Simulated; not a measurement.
# Br4Cu4Se4Hg4, PBE +U: a self-consistent calculation at fixed positions

Program: an electronic-structure code (development build), plane waves with its own PAW datasets. The cell is a slab in vacuum. It was generated, and needn't be a real material.

## Input

Lengths are in Å, energies in eV and positions fractional. Keys for the starting density, mixing and convergence are left out.

```yaml
crystal:
  lattice:
    - [10.014257, 0.0, 0.0]
    - [0.071768, -9.916455, 0.0]
    - [0.0, 0.0, 15.250336]
  atoms:
    - { symbol: Br, position: [0.466543, 0.264801, 0.031139] }
    - { symbol: Br, position: [0.535609, 0.748845, 0.051936] }
    - { symbol: Cu, position: [0.031698, 0.085626, 0.209168], spin: 1.0 }
    - { symbol: Cu, position: [0.037896, 0.401155, 0.203903], spin: 1.0 }
    - { symbol: Cu, position: [0.707984, 0.617072, 0.100942], spin: 1.0 }
    - { symbol: Cu, position: [0.695868, 0.924291, 0.101482], spin: 1.0 }
    - { symbol: Br, position: [0.911617, 0.250621, 0.161799] }
    - { symbol: Br, position: [0.869607, 0.746285, 0.144801] }
    - { symbol: Se, position: [0.585435, 0.994298, 0.216377] }
    - { symbol: Se, position: [0.619892, 0.492345, 0.218622] }
    - { symbol: Se, position: [0.212303, 0.53413, 0.088707] }
    - { symbol: Se, position: [0.160847, 0.003375, 0.071488] }
    - { symbol: Hg, position: [0.61735, 0.248943, 0.240875] }
    - { symbol: Hg, position: [0.158702, 0.769101, 0.080359] }
    - { symbol: Hg, position: [0.37125, 0.012677, 0.157316] }
    - { symbol: Hg, position: [0.387411, 0.506673, 0.151083] }
kpoints:
  mp_grid: { grid: [2, 2, 1], shift: [0.0, 0.5, 0.0] }
magnetization:
  spin_polarized: true
scf:
  occupations: { method: methfessel_paxton, width: 0.1581 }
hamiltonian:
  pseudopotentials: { kind: paw }
  xc: pbe
  hubbard:
    sites: [{ species: Cu, l: d, u_eff: 3.14 }]
    projectors: all-electron-ortho-atomic
basis:
  ecutwfc: 420
```

## Result

- Free energy: -114759.1823 eV per cell, -7172.4489 eV per atom (its zero depends on the PAW datasets)
- Energy extrapolated to zero smearing: -114759.1823 eV per cell
- Valence electrons: 248
- k-points at the start of the run: 2
- Spin: collinear, with every site's spin moment under 0.01 μB

Electrons near each atom are the smooth valence density's integral over a sphere (radii in Å: Br 1.40, Cu 1.40, Se 1.40, Hg 1.40). The spheres may overlap, only waves up to 11 Å⁻¹ are summed, and the values aren't ionic charges.

| Atom | Electrons |
|---|---|
| Br 1 | 6.01 |
| Br 2 | 6.17 |
| Cu 3 | 18.42 |
| Cu 4 | 18.47 |
| Cu 5 | 18.80 |
| Cu 6 | 18.51 |
| Br 7 | 6.48 |
| Br 8 | 6.22 |
| Se 9 | 15.27 |
| Se 10 | 15.12 |
| Se 11 | 15.84 |
| Se 12 | 15.15 |
| Hg 13 | 18.59 |
| Hg 14 | 18.75 |
| Hg 15 | 18.66 |
| Hg 16 | 19.06 |

Long-wave Fourier components of the smooth valence density, as the integral over the cell of the density times exp(-iG·r), in electrons:

| h k l | d, Å | Re | Im |
|---|---|---|---|
| 0 0 1 | 15.250 | 135 | -180 |
| 1 0 0 | 10.014 | -22.2 | -3.29 |
| 0 1 0 | 9.916 | 5.31 | 2.50 |
| 1 0 1 | 8.371 | 0.42 | -0.60 |
| 1 0 -1 | 8.371 | -15.7 | -34.2 |
| 0 1 1 | 8.313 | -11.5 | 25.8 |
| 0 1 -1 | 8.313 | 19.0 | 30.9 |
| 0 0 2 | 7.625 | -46.9 | -160 |
| 1 1 0 | 7.072 | 6.62 | -3.17 |
| 1 -1 0 | 7.021 | 2.32 | 0.11 |
| 1 1 1 | 6.416 | -5.76 | -3.91 |
| 1 1 -1 | 6.416 | 6.15 | 4.88 |
| 1 -1 1 | 6.378 | 12.7 | 2.61 |
| 1 -1 -1 | 6.378 | 5.01 | -2.39 |

This state isn't known to be the ground state.
